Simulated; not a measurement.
# Sn2Mg4, PBE with spin-orbit coupling: a self-consistent calculation at fixed positions

Program: an electronic-structure code (development build), plane waves with its own PAW datasets. The cell is strained, with displaced atoms. It was generated, and needn't be a real material.

## Input

Lengths are in Å, energies in eV and positions fractional. Keys for the starting density, mixing and convergence are left out.

```yaml
crystal:
  lattice:
    - [-6.750848, 3.41827, 3.379575]
    - [3.317737, -0.018554, 3.282755]
    - [3.330378, 3.359374, -0.031195]
  atoms:
    - { symbol: Sn, position: [0.975661, 0.034183, 0.950936] }
    - { symbol: Sn, position: [0.505086, 0.475536, 0.543361] }
    - { symbol: Mg, position: [0.146296, 0.411997, 0.362254] }
    - { symbol: Mg, position: [0.6223, 0.898472, 0.84431] }
    - { symbol: Mg, position: [0.362306, 0.130224, 0.157543] }
    - { symbol: Mg, position: [0.873936, 0.618357, 0.641649] }
kpoints:
  mp_grid: { grid: [3, 5, 5], shift: [0.5, 0.0, 0.5] }
magnetization:
  noncollinear: true
  spin_orbit: true
scf:
  occupations: { method: fermi_dirac }
hamiltonian:
  pseudopotentials: { kind: paw_fr }
  xc: pbe
basis:
  ecutwfc: 420
```

## Result

- Free energy: -19748.7161 eV per cell, -3291.4527 eV per atom (its zero depends on the PAW datasets)
- Energy extrapolated to zero smearing: -19748.7045 eV per cell
- Valence electrons: 68
- k-points at the start of the run: 38
- Spin: spinor wavefunctions, with every site's spin moment under 0.01 μB

Electrons near each atom are the smooth valence density's integral over a sphere (radii in Å: Sn 1.40, Mg 1.40). The spheres may overlap, only waves up to 11 Å⁻¹ are summed, and the values aren't ionic charges.

| Atom | Electrons |
|---|---|
| Sn 1 | 12.47 |
| Sn 2 | 12.50 |
| Mg 3 | 8.86 |
| Mg 4 | 8.97 |
| Mg 5 | 8.88 |
| Mg 6 | 8.96 |

Long-wave Fourier components of the smooth valence density, as its integral over the cell times exp(-iG·r), in electrons:

| h k l | d, Å | Re | Im |
|---|---|---|---|
| 1 0 0 | 7.811 | -0.67 | 0.98 |
| 0 0 1 | 4.058 | -1.46 | 5.96 |
| 1 -1 -1 | 4.005 | 1.36 | 1.08 |
| 0 1 0 | 3.991 | -0.91 | -3.61 |
| 2 0 0 | 3.905 | 16.4 | 2.58 |
| 1 0 -1 | 3.875 | 25.6 | 0.90 |
| 1 -1 0 | 3.854 | 17.5 | 1.64 |
| 0 1 1 | 3.826 | 18.1 | -0.10 |
| 1 0 1 | 3.379 | -12.7 | 1.83 |
| 2 -1 -1 | 3.349 | -11.2 | -0.09 |
| 1 1 0 | 3.314 | -11.2 | 3.44 |
| 2 -1 0 | 3.091 | -0.79 | 3.77 |
| 2 0 -1 | 3.082 | -0.07 | -4.43 |
| 1 1 1 | 3.056 | 1.95 | 1.78 |

This state isn't known to be the ground state.
